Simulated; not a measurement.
# S11NaZr2Ag, r2SCAN: a self-consistent calculation at fixed positions

Program: an electronic-structure code (development build), plane waves with its own PAW datasets. The cell is a known structure type with other elements put in, at an estimated volume, with no exact symmetry. It was generated, and needn't be a real material.

## Input

Lengths are in Å, energies in eV and positions fractional. Keys for the starting density, mixing and convergence are left out.

```yaml
crystal:
  lattice:
    - [9.54867707, -0.00636313, -0.05684921]
    - [-0.80812614, 6.84043306, 0.08332439]
    - [-2.65835854, -2.20363592, 6.23079976]
  atoms:
    - { symbol: S, position: [0.34952, 0.736671, 0.609672] }
    - { symbol: S, position: [0.652499, 0.269076, 0.401714] }
    - { symbol: S, position: [0.012518, 0.328467, 0.341291] }
    - { symbol: S, position: [0.994376, 0.674981, 0.664591] }
    - { symbol: Na, position: [0.997755, 0.990879, 0.001847] }
    - { symbol: S, position: [0.502256, 0.502521, 0.991785] }
    - { symbol: S, position: [0.320015, 0.222504, 0.527281] }
    - { symbol: S, position: [0.68311, 0.786467, 0.469203] }
    - { symbol: Zr, position: [0.233143, 0.513991, 0.744988] }
    - { symbol: Zr, position: [0.762137, 0.5103, 0.270197] }
    - { symbol: S, position: [0.114406, 0.254745, 0.84967] }
    - { symbol: S, position: [0.887684, 0.719999, 0.149727] }
    - { symbol: S, position: [0.721326, 0.204679, 0.941118] }
    - { symbol: S, position: [0.294032, 0.801546, 0.066045] }
    - { symbol: Ag, position: [0.505181, 0.995913, 0.495851] }
kpoints:
  mp_grid: { grid: [2, 3, 3], shift: [0.0, 0.5, 0.5] }
magnetization:
  spin_polarized: false
scf:
  occupations: { method: fermi_dirac }
  lower_state_search: "off"
hamiltonian:
  pseudopotentials: { kind: paw }
  xc: r2scan
basis:
  ecutwfc: 500
```

## Result

- Free energy: -27446.0848 eV per cell, -1829.7390 eV per atom (its zero depends on the PAW datasets)
- Energy extrapolated to zero smearing: -27445.7767 eV per cell
- Valence electrons: 118
- k-points at the start of the run: 10
- Spin: not polarised

Electrons near each atom are the smooth valence density's integral over a sphere (radii in Å: S 1.32, Na 1.40, Zr 1.40, Ag 1.40). The spheres may overlap, only waves up to 11 Å⁻¹ are summed, and the values aren't ionic charges.

| Atom | Electrons |
|---|---|
| S 1 | 5.12 |
| S 2 | 5.11 |
| S 3 | 5.05 |
| S 4 | 5.14 |
| Na 5 | 8.29 |
| S 6 | 5.11 |
| S 7 | 5.02 |
| S 8 | 5.17 |
| Zr 9 | 10.22 |
| Zr 10 | 10.27 |
| S 11 | 5.10 |
| S 12 | 5.20 |
| S 13 | 4.99 |
| S 14 | 5.09 |
| Ag 15 | 17.97 |

Long-wave Fourier components of the smooth valence density, as its integral over the cell times exp(-iG·r), in electrons:

| h k l | d, Å | Re | Im |
|---|---|---|---|
| 1 0 0 | 8.585 | -7.02 | 0.72 |
| 1 0 -1 | 6.538 | -1.50 | -1.84 |
| 0 1 0 | 6.472 | -1.31 | 2.39 |
| 0 0 1 | 6.240 | -13.3 | -0.13 |
| 1 -1 0 | 5.887 | -13.5 | 0.35 |
| 0 1 -1 | 5.461 | -8.25 | 0.49 |
| 1 1 -1 | 5.011 | 54.3 | -2.19 |
| 1 1 0 | 4.661 | -9.35 | -0.06 |
| 2 0 -1 | 4.553 | -9.93 | 2.01 |
| 2 0 0 | 4.292 | 4.90 | -0.89 |
| 1 -1 1 | 4.289 | 4.47 | -1.23 |
| 1 -1 -1 | 4.275 | 39.6 | 0.19 |
| 1 0 1 | 4.260 | 45.1 | -0.59 |
| 2 -1 0 | 4.050 | 39.9 | -0.57 |

This state isn't known to be the ground state.
